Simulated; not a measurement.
# Ti2As2, PBE +U: a self-consistent calculation at fixed positions

Program: an electronic-structure code (development build), plane waves with its own PAW datasets. The cell is a known structure type with other elements put in, at an estimated volume. It was generated, and needn't be a real material.

## Input

Lengths are in Å, energies in eV and positions fractional. Keys for the starting density, mixing and convergence are left out.

```yaml
crystal:
  lattice:
    - [2.89535768, 2.89535768, 0.0]
    - [-2.89535768, 2.89535768, 0.0]
    - [0.0, 0.0, 5.79071536]
  atoms:
    - { symbol: Ti, position: [0.0, 0.0, 0.0], spin: 1.0 }
    - { symbol: Ti, position: [0.5, 0.5, 0.5], spin: -1.0 }
    - { symbol: As, position: [0.5, 0.0, 0.25] }
    - { symbol: As, position: [0.0, 0.5, 0.75] }
kpoints:
  mp_grid: { grid: [5, 5, 3], shift: [0.0, 0.0, 0.0] }
magnetization:
  spin_polarized: true
scf:
  occupations: { method: gaussian, width: 0.0116 }
hamiltonian:
  pseudopotentials: { kind: paw }
  xc: pbe
  hubbard:
    projectors: all-electron-ortho-atomic
    sites: [{ species: Ti, l: d, u_eff: 1.76 }]
basis:
  ecutwfc: 420
```

## Result

- Free energy: -14709.5685 eV per cell, -3677.3921 eV per atom (its zero depends on the PAW datasets)
- Energy extrapolated to zero smearing: -14709.5685 eV per cell
- Valence electrons: 54
- k-points at the start of the run: 12
- Spin: collinear
- Total spin moment of the cell: about -2.0 μB

Electrons near each atom are the smooth valence density's integral over a sphere (radii in Å: Ti 1.40, As 1.40). The spheres may overlap, only waves up to 11 Å⁻¹ are summed, and the values aren't ionic charges. The spin moments are the program's own, from other spheres that don't overlap.

| Atom | Electrons | Spin moment, μB |
|---|---|---|
| Ti 1 | 10.82 | -0.93 |
| Ti 2 | 10.79 | -0.75 |
| As 3 | 14.37 | 0.10 |
| As 4 | 14.37 | 0.10 |

Long-wave Fourier components of the smooth valence density, as its integral over the cell times exp(-iG·r), in electrons:

| h k l | d, Å | Re | Im |
|---|---|---|---|
| 0 0 1 | 5.791 | 0.03 | 0.00 |
| 0 1 1 | 3.343 | 15.6 | -21.7 |
| 0 1 -1 | 3.343 | 15.6 | 21.7 |
| 1 0 1 | 3.343 | 15.6 | 21.7 |
| 1 0 -1 | 3.343 | 15.6 | -21.7 |
| 0 0 2 | 2.895 | -5.55 | 0.00 |
| 1 1 0 | 2.895 | -5.68 | 0.00 |
| 1 -1 0 | 2.895 | -5.68 | 0.00 |
| 0 1 2 | 2.364 | 0.05 | -0.01 |
| 0 1 -2 | 2.364 | 0.05 | 0.01 |
| 1 0 2 | 2.364 | 0.05 | 0.01 |
| 1 0 -2 | 2.364 | 0.05 | -0.01 |
| 0 2 0 | 2.047 | 24.5 | 0.00 |
| 1 1 2 | 2.047 | 24.7 | 0.00 |

This state isn't known to be the ground state.
